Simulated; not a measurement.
# Cs2Er2Zn2Te6, PBE: a self-consistent calculation at fixed positions

Program: an electronic-structure code (development build), plane waves with its own PAW datasets. The cell is strained, with displaced atoms. It was generated, and needn't be a real material.

## Input

Lengths are in Å, energies in eV and positions fractional. Keys for the starting density, mixing and convergence are left out.

```yaml
crystal:
  lattice:
    - [4.388193, -0.079817, 0.112713]
    - [2.346998, -8.029895, 0.060561]
    - [-0.298144, 0.005806, -11.284439]
  atoms:
    - { symbol: Cs, position: [0.854522, 0.471101, 0.757904] }
    - { symbol: Cs, position: [0.290196, 0.490695, 0.251272] }
    - { symbol: Er, position: [0.973205, 0.972087, 0.004637] }
    - { symbol: Er, position: [0.014222, 0.043901, 0.51265] }
    - { symbol: Zn, position: [0.497048, 0.068988, 0.76337] }
    - { symbol: Zn, position: [0.5129, 0.920391, 0.235275] }
    - { symbol: Te, position: [0.354968, 0.279775, 0.930026] }
    - { symbol: Te, position: [0.588621, 0.738027, 0.431561] }
    - { symbol: Te, position: [0.601027, 0.78545, 0.069159] }
    - { symbol: Te, position: [0.452057, 0.241765, 0.570552] }
    - { symbol: Te, position: [0.041022, 0.890339, 0.748525] }
    - { symbol: Te, position: [0.935527, 0.125228, 0.256144] }
kpoints:
  mp_grid: { grid: [4, 3, 2], shift: [0.5, 0.0, 0.0] }
magnetization:
  spin_polarized: false
scf:
  occupations: { method: fermi_dirac }
  lower_state_search: "off"
hamiltonian:
  pseudopotentials: { kind: paw }
  xc: pbe
basis:
  ecutwfc: 420
```

## Result

- Free energy: -84039.4151 eV per cell, -7003.2846 eV per atom (its zero depends on the PAW datasets)
- Energy extrapolated to zero smearing: -84038.8025 eV per cell
- Valence electrons: 182
- k-points at the start of the run: 12
- Spin: not polarised

Electrons near each atom are the smooth valence density's integral over a sphere (radii in Å: Cs 1.40, Er 1.40, Zn 1.40, Te 1.40). The spheres may overlap, only waves up to 11 Å⁻¹ are summed, and the values aren't ionic charges.

| Atom | Electrons |
|---|---|
| Cs 1 | 6.77 |
| Cs 2 | 6.71 |
| Er 3 | 20.09 |
| Er 4 | 20.10 |
| Zn 5 | 11.48 |
| Zn 6 | 11.66 |
| Te 7 | 14.23 |
| Te 8 | 14.13 |
| Te 9 | 14.55 |
| Te 10 | 14.36 |
| Te 11 | 14.28 |
| Te 12 | 14.24 |

Long-wave Fourier components of the smooth valence density, as its integral over the cell times exp(-iG·r), in electrons:

| h k l | d, Å | Re | Im |
|---|---|---|---|
| 0 0 1 | 11.273 | 1.68 | 1.32 |
| 0 1 0 | 7.986 | 66.8 | -4.33 |
| 0 1 1 | 6.518 | 18.1 | 9.50 |
| 0 1 -1 | 6.515 | -13.7 | 8.29 |
| 0 0 2 | 5.636 | 12.2 | -2.90 |
| 0 1 2 | 4.606 | 10.9 | -8.89 |
| 0 1 -2 | 4.604 | 7.68 | 9.26 |
| 1 1 0 | 4.266 | 8.57 | 2.42 |
| 1 0 0 | 4.186 | 0.50 | 3.20 |
| 1 1 -1 | 4.058 | 15.1 | 13.7 |
| 0 2 0 | 3.993 | 8.38 | 5.99 |
| 1 0 -1 | 3.989 | -9.47 | -5.68 |
| 1 1 1 | 3.925 | -31.7 | 10.5 |
| 1 0 1 | 3.862 | 13.1 | 5.43 |

This state isn't known to be the ground state.
